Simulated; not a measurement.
# Se4Pb4Hg6, r2SCAN: a self-consistent calculation at fixed positions

Program: an electronic-structure code (development build), plane waves with its own PAW datasets. The cell is a known structure type with other elements put in, at an estimated volume. It was generated, and needn't be a real material.

## Input

Lengths are in Å, energies in eV and positions fractional. Keys for the starting density, mixing and convergence are left out.

```yaml
crystal:
  lattice:
    - [-4.639323, 4.639323, 4.639323]
    - [4.639323, -4.639323, 4.639323]
    - [4.639323, 4.639323, -4.639323]
  atoms:
    - { symbol: Se, position: [0.548, 0.548, 0.548] }
    - { symbol: Se, position: [0.5, 0.0, 0.952] }
    - { symbol: Se, position: [0.952, 0.5, 0.0] }
    - { symbol: Se, position: [0.0, 0.952, 0.5] }
    - { symbol: Pb, position: [0.028, 0.028, 0.028] }
    - { symbol: Pb, position: [0.5, 0.0, 0.472] }
    - { symbol: Pb, position: [0.472, 0.5, 0.0] }
    - { symbol: Pb, position: [0.0, 0.472, 0.5] }
    - { symbol: Hg, position: [0.25, 0.555, 0.305] }
    - { symbol: Hg, position: [0.75, 0.945, 0.195] }
    - { symbol: Hg, position: [0.305, 0.25, 0.555] }
    - { symbol: Hg, position: [0.195, 0.75, 0.945] }
    - { symbol: Hg, position: [0.555, 0.305, 0.25] }
    - { symbol: Hg, position: [0.945, 0.195, 0.75] }
kpoints:
  mp_grid: { grid: [3, 3, 3], shift: [0.5, 0.5, 0.5] }
magnetization:
  spin_polarized: false
scf:
  occupations: { method: methfessel_paxton, width: 0.0335 }
  lower_state_search: "off"
hamiltonian:
  pseudopotentials: { kind: paw }
  xc: r2scan
basis:
  ecutwfc: 500
```

## Result

- Free energy: -152558.9076 eV per cell, -10897.0648 eV per atom (its zero depends on the PAW datasets)
- Energy extrapolated to zero smearing: -152558.9066 eV per cell
- Valence electrons: 240
- k-points at the start of the run: 4
- Spin: not polarised

Electrons near each atom are the smooth valence density's integral over a sphere (radii in Å: Se 1.40, Pb 1.40, Hg 1.40). The spheres may overlap, only waves up to 11 Å⁻¹ are summed, and the values aren't ionic charges.

| Atom | Electrons |
|---|---|
| Se 1 | 14.99 |
| Se 2 | 14.99 |
| Se 3 | 14.99 |
| Se 4 | 14.99 |
| Pb 5 | 11.95 |
| Pb 6 | 11.95 |
| Pb 7 | 11.95 |
| Pb 8 | 11.95 |
| Hg 9 | 18.68 |
| Hg 10 | 18.68 |
| Hg 11 | 18.68 |
| Hg 12 | 18.68 |
| Hg 13 | 18.68 |
| Hg 14 | 18.68 |

Long-wave Fourier components of the smooth valence density, as its integral over the cell times exp(-iG·r), in electrons:

| h k l | d, Å | Re | Im |
|---|---|---|---|
| 0 0 1 | 6.561 | 0.00 | -17.0 |
| 0 1 0 | 6.561 | 0.00 | -17.0 |
| 0 1 -1 | 6.561 | 0.00 | 17.0 |
| 1 0 0 | 6.561 | 0.00 | -17.0 |
| 1 0 -1 | 6.561 | 0.00 | -17.0 |
| 1 -1 0 | 6.561 | 0.00 | 17.0 |
| 1 1 -1 | 4.639 | -35.0 | 0.00 |
| 1 -1 1 | 4.639 | -35.0 | 0.00 |
| 1 -1 -1 | 4.639 | -35.0 | 0.00 |
| 2 -1 -1 | 3.788 | -16.0 | 27.4 |
| 0 1 1 | 3.788 | 16.0 | 27.4 |
| 0 1 -2 | 3.788 | 16.0 | 27.4 |
| 0 2 -1 | 3.788 | -16.0 | 27.4 |
| 1 0 1 | 3.788 | 16.0 | 27.4 |

This state isn't known to be the ground state.
